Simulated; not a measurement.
# Pt2H8K4, r2SCAN: a self-consistent calculation at fixed positions

Program: an electronic-structure code (development build), plane waves with its own PAW datasets. The cell matches entry 1529695 of the Crystallography Open Database, at 1.008 times its volume per atom.

## Input

Lengths are in Å, energies in eV and positions fractional. Keys for the starting density, mixing and convergence are left out.

```yaml
crystal:
  lattice:
    - [5.596673, 0.0, 0.0]
    - [0.0, 5.596673, 0.0]
    - [0.0, 0.0, 8.106252]
  atoms:
    - { symbol: Pt, position: [0.0, 0.0, 0.0] }
    - { symbol: Pt, position: [0.5, 0.5, 0.5] }
    - { symbol: H, position: [0.201, 0.201, 0.0] }
    - { symbol: H, position: [0.299, 0.701, 0.5] }
    - { symbol: H, position: [0.799, 0.799, 0.0] }
    - { symbol: H, position: [0.701, 0.299, 0.5] }
    - { symbol: H, position: [0.0, 0.0, 0.195] }
    - { symbol: H, position: [0.5, 0.5, 0.695] }
    - { symbol: H, position: [0.5, 0.5, 0.305] }
    - { symbol: H, position: [0.0, 0.0, 0.805] }
    - { symbol: K, position: [0.0, 0.5, 0.25] }
    - { symbol: K, position: [0.0, 0.5, 0.75] }
    - { symbol: K, position: [0.5, 0.0, 0.25] }
    - { symbol: K, position: [0.5, 0.0, 0.75] }
kpoints:
  mp_grid: { grid: [3, 3, 3], shift: [0.0, 0.0, 0.0] }
magnetization:
  spin_polarized: false
scf:
  occupations: { method: cold, width: 0.1883 }
  lower_state_search: "off"
hamiltonian:
  pseudopotentials: { kind: paw }
  xc: r2scan
basis:
  ecutwfc: 500
```

## Result

- Free energy: -31377.6529 eV per cell, -2241.2609 eV per atom (its zero depends on the PAW datasets)
- Energy extrapolated to zero smearing: -31377.6529 eV per cell
- Valence electrons: 80
- k-points at the start of the run: 6
- Spin: not polarised

Electrons near each atom are the smooth valence density's integral over a sphere (radii in Å: Pt 1.40, H 0.66, K 1.40). The spheres may overlap, only waves up to 11 Å⁻¹ are summed, and the values aren't ionic charges.

| Atom | Electrons |
|---|---|
| Pt 1 | 17.58 |
| Pt 2 | 17.58 |
| H 3 | 0.75 |
| H 4 | 0.75 |
| H 5 | 0.75 |
| H 6 | 0.75 |
| H 7 | 0.76 |
| H 8 | 0.76 |
| H 9 | 0.76 |
| H 10 | 0.76 |
| K 11 | 7.83 |
| K 12 | 7.83 |
| K 13 | 7.83 |
| K 14 | 7.83 |

Long-wave Fourier components of the smooth valence density, as its integral over the cell times exp(-iG·r), in electrons:

| h k l | d, Å | Re | Im |
|---|---|---|---|
| 0 1 1 | 4.606 | 31.3 | 0.00 |
| 0 1 -1 | 4.606 | 31.3 | 0.00 |
| 1 0 1 | 4.606 | 31.3 | 0.00 |
| 1 0 -1 | 4.606 | 31.3 | 0.00 |
| 0 0 2 | 4.053 | 2.71 | 0.00 |
| 1 1 0 | 3.957 | 5.75 | 0.00 |
| 1 -1 0 | 3.957 | 5.75 | 0.00 |
| 1 1 1 | 3.556 | -3.04 | 0.00 |
| 1 1 -1 | 3.556 | -3.04 | 0.00 |
| 1 -1 1 | 3.556 | 3.04 | 0.00 |
| 1 -1 -1 | 3.556 | 3.04 | 0.00 |
| 1 1 2 | 2.832 | 37.7 | 0.00 |
| 1 1 -2 | 2.832 | 37.7 | 0.00 |
| 1 -1 2 | 2.832 | 37.7 | 0.00 |

This state isn't known to be the ground state.
